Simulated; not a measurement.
# SY, a composed functional: a self-consistent calculation at fixed positions

Program: an electronic-structure code (development build), plane waves with its own PAW datasets. The cell is a known structure type with other elements put in, then strained and with its atoms displaced. It was generated, and needn't be a real material.

## Input

Lengths are in Å, energies in eV and positions fractional. Keys for the starting density, mixing and convergence are left out.

```yaml
crystal:
  lattice:
    - [0.056107, 2.852962, 2.842721]
    - [2.844445, 0.029725, 2.869102]
    - [2.805415, 2.840313, 0.068755]
  atoms:
    - { symbol: S, position: [0.50584, 0.491617, 0.491607] }
    - { symbol: "Y", position: [0.989059, 0.011427, 0.004285] }
kpoints:
  mp_grid: { grid: [6, 6, 6], shift: [0.0, 0.0, 0.0] }
magnetization:
  spin_polarized: false
scf:
  occupations: { method: tetrahedron }
  lower_state_search: "off"
hamiltonian:
  pseudopotentials: { kind: paw }
  xc:
    exchange: { pbe: { weight: 1.0, kappa: 0.589, mu: 0.146 } }
    correlation: { pbe: { weight: 1.0, beta: 0.0465 } }
basis:
  ecutwfc: 420
```

## Result

- Free energy: -4700.0966 eV per cell, -2350.0483 eV per atom (its zero depends on the PAW datasets)
- Valence electrons: 17
- k-points at the start of the run: 112
- Spin: not polarised

Electrons near each atom are the smooth valence density's integral over a sphere (radii in Å: S 1.32, Y 1.40). The spheres may overlap, only waves up to 11 Å⁻¹ are summed, and the values aren't ionic charges.

| Atom | Electrons |
|---|---|
| S 1 | 5.44 |
| Y 2 | 8.90 |

Long-wave Fourier components of the smooth valence density, as its integral over the cell times exp(-iG·r), in electrons:

| h k l | d, Å | Re | Im |
|---|---|---|---|
| 1 1 1 | 3.312 | 2.75 | -0.40 |
| 0 1 0 | 3.266 | 2.71 | -0.59 |
| 1 0 0 | 3.224 | 2.68 | 0.51 |
| 0 0 1 | 3.206 | 2.69 | -0.32 |
| 1 0 1 | 2.832 | 7.25 | 0.24 |
| 1 1 0 | 2.820 | 7.20 | 0.02 |
| 0 1 1 | 2.796 | 7.06 | -0.23 |
| 1 2 1 | 2.020 | 3.70 | -0.18 |
| 2 1 1 | 2.013 | 3.70 | 0.14 |
| 1 1 2 | 1.995 | 3.59 | -0.06 |
| 1 -1 0 | 1.984 | 3.52 | 0.31 |
| 0 1 -1 | 1.984 | 3.56 | -0.12 |
| 1 0 -1 | 1.953 | 3.38 | 0.19 |
| 2 2 1 | 1.724 | 1.74 | -0.09 |

This state isn't known to be the ground state.
